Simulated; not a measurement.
# As2CaMn2, r2SCAN0: a self-consistent calculation at fixed positions

Program: an electronic-structure code (development build), plane waves with its own PAW datasets. The cell is a known structure type with other elements put in, at an estimated volume. It was generated, and needn't be a real material.

## Input

Lengths are in Å, energies in eV and positions fractional. Keys for the starting density, mixing and convergence are left out.

```yaml
crystal:
  lattice:
    - [2.106191, 3.648029, 0.0]
    - [-2.106191, 3.648029, 0.0]
    - [0.0, 0.0, 7.099245]
  atoms:
    - { symbol: As, position: [0.3333, 0.3334, 0.26] }
    - { symbol: As, position: [0.6667, 0.6666, 0.74] }
    - { symbol: Ca, position: [0.0, 0.0, 0.0] }
    - { symbol: Mn, position: [0.3333, 0.3334, 0.62] }
    - { symbol: Mn, position: [0.6667, 0.6666, 0.38] }
kpoints:
  mp_grid: { grid: [3, 3, 2], shift: [0, 0, 0] }
magnetization:
  spin_polarized: false
scf:
  occupations: { method: fermi_dirac }
hamiltonian:
  pseudopotentials: { kind: paw }
  xc: r2scan0
basis:
  ecutwfc: 500
```

## Result

The hybrid ran on the mesh above. Its free energy and density were then corrected to a 5×5×3 mesh, by adding the change that an r2SCAN run showed between the two meshes.

- Free energy: -19350.4790 eV per cell, -3870.0958 eV per atom (its zero depends on the PAW datasets)
- Valence electrons: 70
- k-points at the start of the run: 8
- Spin: not polarised

Electrons near each atom are the smooth valence density's integral over a sphere (radii in Å: As 1.40, Ca 1.40, Mn 1.40). The spheres may overlap, only waves up to 11 Å⁻¹ are summed, and the values aren't ionic charges.

| Atom | Electrons |
|---|---|
| As 1 | 14.25 |
| As 2 | 14.25 |
| Ca 3 | 8.36 |
| Mn 4 | 14.25 |
| Mn 5 | 14.25 |

Long-wave Fourier components of the smooth valence density, as its integral over the cell times exp(-iG·r), in electrons:

| h k l | d, Å | Re | Im |
|---|---|---|---|
| 0 0 1 | 7.099 | -13.3 | 0.00 |
| 0 1 0 | 3.648 | -16.5 | 0.00 |
| 1 1 0 | 3.648 | -16.4 | 0.00 |
| 1 0 0 | 3.648 | -16.4 | 0.00 |
| 0 0 2 | 3.550 | -14.7 | 0.00 |
| 0 1 1 | 3.245 | 9.09 | 0.00 |
| 0 1 -1 | 3.245 | 19.9 | 0.00 |
| 1 1 1 | 3.245 | 19.9 | 0.00 |
| 1 1 -1 | 3.245 | 9.09 | 0.00 |
| 1 0 1 | 3.245 | 9.09 | 0.00 |
| 1 0 -1 | 3.245 | 19.9 | 0.00 |
| 0 1 2 | 2.544 | -1.01 | 0.00 |
| 0 1 -2 | 2.544 | 27.1 | 0.00 |
| 1 1 2 | 2.544 | 27.1 | 0.00 |

This state isn't known to be the ground state.
